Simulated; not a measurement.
# Cs3Au3Tl3, a composed functional: a self-consistent calculation at fixed positions

Program: an electronic-structure code (development build), plane waves with its own PAW datasets. The cell is a known structure type with other elements put in, then strained and with its atoms displaced. It was generated, and needn't be a real material.

## Input

Lengths are in Å, energies in eV and positions fractional. Keys for the starting density, mixing and convergence are left out.

```yaml
crystal:
  lattice:
    - [4.250853, 7.154155, -0.054235]
    - [-4.052567, 7.039675, -0.07139]
    - [0.008665, -0.036636, 4.527225]
  atoms:
    - { symbol: Cs, position: [0.581531, 0.414222, 0.49577] }
    - { symbol: Cs, position: [0.412245, 0.001739, 0.492647] }
    - { symbol: Cs, position: [0.996711, 0.593577, 0.50309] }
    - { symbol: Au, position: [0.993899, 5.7e-05, 0.490515] }
    - { symbol: Au, position: [0.330848, 0.328337, 0.995982] }
    - { symbol: Au, position: [0.6592, 0.666249, 0.998589] }
    - { symbol: Tl, position: [0.23771, 0.75555, 0.994781] }
    - { symbol: Tl, position: [0.754466, 0.003982, 0.999033] }
    - { symbol: Tl, position: [0.996288, 0.248754, 0.001909] }
kpoints:
  mp_grid: { grid: [2, 2, 2], shift: [0, 0, 0] }
magnetization:
  spin_polarized: false
scf:
  occupations: { method: gaussian, width: 0.0371 }
hamiltonian:
  pseudopotentials: { kind: paw }
  xc:
    exchange: pbe
    correlation: pbe
    exx: [{ coeff: 0.191, omega: 0.676 }, { coeff: 0.124 }]
basis:
  ecutwfc: 420
```

## Result

The hybrid ran on the mesh above. Its free energy and density were then corrected to a 3×3×4 mesh, by adding the change that a PBE run showed between the two meshes.

- Free energy: -90808.0715 eV per cell, -10089.7857 eV per atom (its zero depends on the PAW datasets)
- Valence electrons: 123
- k-points at the start of the run: 8
- Spin: not polarised

Electrons near each atom are the smooth valence density's integral over a sphere (radii in Å: Cs 1.40, Au 1.40, Tl 1.40). The spheres may overlap, only waves up to 11 Å⁻¹ are summed, and the values aren't ionic charges.

| Atom | Electrons |
|---|---|
| Cs 1 | 6.74 |
| Cs 2 | 6.73 |
| Cs 3 | 6.73 |
| Au 4 | 17.84 |
| Au 5 | 17.85 |
| Au 6 | 17.84 |
| Tl 7 | 11.27 |
| Tl 8 | 11.28 |
| Tl 9 | 11.27 |

Long-wave Fourier components of the smooth valence density, as its integral over the cell times exp(-iG·r), in electrons:

| h k l | d, Å | Re | Im |
|---|---|---|---|
| 1 0 0 | 7.253 | 6.95 | 0.33 |
| 1 1 0 | 7.094 | 7.40 | 0.67 |
| 0 1 0 | 7.080 | 7.39 | -0.37 |
| 0 0 1 | 4.527 | 28.2 | -0.41 |
| 2 1 0 | 4.159 | 30.2 | -4.86 |
| 1 -1 0 | 4.151 | 29.1 | 8.64 |
| 1 2 0 | 4.061 | 28.9 | 10.8 |
| 1 0 -1 | 3.849 | -16.3 | 0.12 |
| 1 1 -1 | 3.846 | -15.3 | -0.26 |
| 0 1 -1 | 3.835 | -15.5 | 0.57 |
| 1 0 1 | 3.832 | -15.4 | -1.49 |
| 0 1 1 | 3.793 | -16.0 | -1.77 |
| 1 1 1 | 3.787 | -16.1 | -1.88 |
| 2 0 0 | 3.627 | 0.65 | 0.12 |

This state isn't known to be the ground state.
